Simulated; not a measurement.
# I2Am2O2, a composed functional: a self-consistent calculation at fixed positions

Program: an electronic-structure code (development build), plane waves with its own PAW datasets. The cell matches entry 4031506 of the Crystallography Open Database, at 1.033 times its volume per atom.

## Input

Lengths are in Å, energies in eV and positions fractional. Keys for the starting density, mixing and convergence are left out.

```yaml
crystal:
  lattice:
    - [4.054499, 0.0, 0.0]
    - [0.0, 4.054499, 0.0]
    - [0.0, 0.0, 9.303817]
  atoms:
    - { symbol: I, position: [0.25, 0.25, 0.649] }
    - { symbol: I, position: [0.75, 0.75, 0.351] }
    - { symbol: Am, position: [0.25, 0.25, 0.206] }
    - { symbol: Am, position: [0.75, 0.75, 0.794] }
    - { symbol: O, position: [0.75, 0.25, 0.0] }
    - { symbol: O, position: [0.25, 0.75, 0.0] }
kpoints:
  mp_grid: { grid: [5, 5, 2], shift: [0.5, 0.5, 0.5] }
magnetization:
  spin_polarized: false
scf:
  occupations: { method: fermi_dirac }
  lower_state_search: "off"
hamiltonian:
  pseudopotentials: { kind: paw }
  xc: { exchange: { rpbe: 0.69, pbe: 0.31 }, correlation: pbe }
basis:
  ecutwfc: 420
```

## Result

- Free energy: -47429.4344 eV per cell, -7904.9057 eV per atom (its zero depends on the PAW datasets)
- Energy extrapolated to zero smearing: -47428.7429 eV per cell
- Valence electrons: 80
- k-points at the start of the run: 6
- Spin: not polarised

Electrons near each atom are the smooth valence density's integral over a sphere (radii in Å: I 1.40, Am 1.40, O 0.95). The spheres may overlap, only waves up to 11 Å⁻¹ are summed, and the values aren't ionic charges.

| Atom | Electrons |
|---|---|
| I 1 | 15.19 |
| I 2 | 15.19 |
| Am 3 | 14.20 |
| Am 4 | 14.20 |
| O 5 | 5.39 |
| O 6 | 5.39 |

Long-wave Fourier components of the smooth valence density, as the integral over the cell of the density times exp(-iG·r), in electrons:

| h k l | d, Å | Re | Im |
|---|---|---|---|
| 0 0 1 | 9.304 | 1.46 | 0.00 |
| 0 0 2 | 4.652 | -17.9 | 0.00 |
| 0 1 1 | 3.717 | -1.09 | 0.00 |
| 0 1 -1 | 3.717 | 1.09 | 0.00 |
| 1 0 1 | 3.717 | -1.09 | 0.00 |
| 1 0 -1 | 3.717 | 1.09 | 0.00 |
| 0 0 3 | 3.101 | 15.9 | 0.00 |
| 0 1 2 | 3.057 | -28.8 | 0.00 |
| 0 1 -2 | 3.057 | 28.8 | 0.00 |
| 1 0 2 | 3.057 | -28.8 | 0.00 |
| 1 0 -2 | 3.057 | 28.8 | 0.00 |
| 1 1 0 | 2.867 | -27.1 | 0.00 |
| 1 -1 0 | 2.867 | 27.1 | 0.00 |
| 1 1 1 | 2.740 | 15.2 | 0.00 |

This state isn't known to be the ground state.
